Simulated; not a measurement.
# Na5SeCoF2, a composed functional: a self-consistent calculation at fixed positions

Program: an electronic-structure code (development build), plane waves with its own PAW datasets. The cell is a known structure type with other elements put in, at an estimated volume. It was generated, and needn't be a real material.

## Input

Lengths are in Å, energies in eV and positions fractional. Keys for the starting density, mixing and convergence are left out.

```yaml
crystal:
  lattice:
    - [4.712524, 0.0, 0.0]
    - [0.0, 4.712524, 0.0]
    - [0.0, 0.0, 8.25668]
  atoms:
    - { symbol: Na, position: [0.0, 0.0, 0.5] }
    - { symbol: Se, position: [0.5, 0.5, 0.5] }
    - { symbol: Na, position: [0.0, 0.5, 0.2558] }
    - { symbol: Na, position: [0.5, 0.0, 0.2558] }
    - { symbol: Na, position: [0.0, 0.5, 0.7442] }
    - { symbol: Na, position: [0.5, 0.0, 0.7442] }
    - { symbol: Co, position: [0.0, 0.0, 0.0] }
    - { symbol: F, position: [0.0, 0.0, 0.2187] }
    - { symbol: F, position: [0.0, 0.0, 0.7813] }
kpoints:
  mp_grid: { grid: [4, 4, 2], shift: [0.0, 0.0, 0.5] }
magnetization:
  spin_polarized: false
scf:
  occupations: { method: fermi_dirac, width: 0.0698 }
  lower_state_search: "off"
hamiltonian:
  pseudopotentials: { kind: paw }
  xc:
    exchange: { pbe: { weight: 1.0, kappa: 0.966, mu: 0.1032 } }
    correlation: pbe
total_charge: -1
basis:
  ecutwfc: 420
```

## Result

- Free energy: -19434.8742 eV per cell, -2159.4305 eV per atom (its zero depends on the PAW datasets)
- Energy extrapolated to zero smearing: -19434.8214 eV per cell
- Valence electrons: 93
- k-points at the start of the run: 6
- Spin: not polarised

Electrons near each atom are the smooth valence density's integral over a sphere (radii in Å: Na 1.40, Se 1.40, Co 1.39, F 0.96). The spheres may overlap, only waves up to 11 Å⁻¹ are summed, and the values aren't ionic charges.

| Atom | Electrons |
|---|---|
| Na 1 | 8.37 |
| Se 2 | 15.01 |
| Na 3 | 8.36 |
| Na 4 | 8.36 |
| Na 5 | 8.36 |
| Na 6 | 8.36 |
| Co 7 | 17.16 |
| F 8 | 6.76 |
| F 9 | 6.76 |

Long-wave Fourier components of the smooth valence density, as its integral over the cell times exp(-iG·r), in electrons:

| h k l | d, Å | Re | Im |
|---|---|---|---|
| 0 0 1 | 8.257 | -5.71 | 0.00 |
| 0 1 0 | 4.713 | 21.6 | 0.00 |
| 1 0 0 | 4.713 | 21.6 | 0.00 |
| 0 0 2 | 4.128 | -5.75 | 0.00 |
| 0 1 1 | 4.093 | 22.2 | 0.00 |
| 0 1 -1 | 4.093 | 22.2 | 0.00 |
| 1 0 1 | 4.093 | 22.2 | 0.00 |
| 1 0 -1 | 4.093 | 22.2 | 0.00 |
| 1 1 0 | 3.332 | 15.6 | 0.00 |
| 1 -1 0 | 3.332 | 15.6 | 0.00 |
| 0 1 2 | 3.105 | -1.87 | 0.00 |
| 0 1 -2 | 3.105 | -1.87 | 0.00 |
| 1 0 2 | 3.105 | -1.87 | 0.00 |
| 1 0 -2 | 3.105 | -1.87 | 0.00 |

This state isn't known to be the ground state.
